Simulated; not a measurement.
# SAg, r2SCAN: a self-consistent calculation at fixed positions

Program: an electronic-structure code (development build), plane waves with its own PAW datasets. The system is an isolated atom, molecule or cluster in a periodic box.

## Input

Lengths are in Å, energies in eV and positions fractional. Keys for the starting density, mixing and convergence are left out.

```yaml
crystal:
  lattice:
    - [11.520914, 0.0, 0.0]
    - [0.0, 11.345479, 0.0]
    - [0.0, 0.0, 11.710283]
  atoms:
    - { symbol: S, position: [0.545418, 0.636961, 0.271375] }
    - { symbol: Ag, position: [0.371018, 0.515956, 0.378874] }
kpoints:
  mp_grid: { grid: [1, 1, 1], shift: [0.0, 0.0, 0.0] }
magnetization:
  spin_polarized: false
scf:
  occupations: { method: fermi_dirac }
  lower_state_search: "off"
hamiltonian:
  pseudopotentials: { kind: paw }
  xc: r2scan
basis:
  ecutwfc: 500
```

## Result

- Free energy: -8505.4184 eV per cell, -4252.7092 eV per atom (its zero depends on the PAW datasets)
- Energy extrapolated to zero smearing: -8505.3057 eV per cell
- Valence electrons: 25
- k-points at the start of the run: 1
- Spin: not polarised

Electrons near each atom are the smooth valence density's integral over a sphere (radii in Å: S 1.32, Ag 1.40). The spheres may overlap, only waves up to 11 Å⁻¹ are summed, and the values aren't ionic charges.

| Atom | Electrons |
|---|---|
| S 1 | 4.86 |
| Ag 2 | 17.76 |

Long-wave Fourier components of the smooth valence density, as its integral over the cell times exp(-iG·r), in electrons:

| h k l | d, Å | Re | Im |
|---|---|---|---|
| 0 0 1 | 11.710 | -13.9 | -18.4 |
| 1 0 0 | 11.521 | -18.3 | -11.4 |
| 0 1 0 | 11.345 | -21.9 | 6.35 |
| 1 0 1 | 8.213 | 2.28 | 22.7 |
| 1 0 -1 | 8.213 | 16.8 | -4.78 |
| 0 1 1 | 8.148 | 18.6 | 13.8 |
| 0 1 -1 | 8.148 | 7.73 | -17.6 |
| 1 1 0 | 8.084 | 15.8 | 6.33 |
| 1 -1 0 | 8.084 | 15.5 | 16.9 |
| 1 1 1 | 6.653 | -6.75 | -18.5 |
| 1 1 -1 | 6.653 | -12.7 | 3.85 |
| 1 -1 1 | 6.653 | 3.96 | -21.7 |
| 1 -1 -1 | 6.653 | -20.3 | 1.44 |
| 0 0 2 | 5.855 | -3.99 | 18.0 |

This state isn't known to be the ground state.
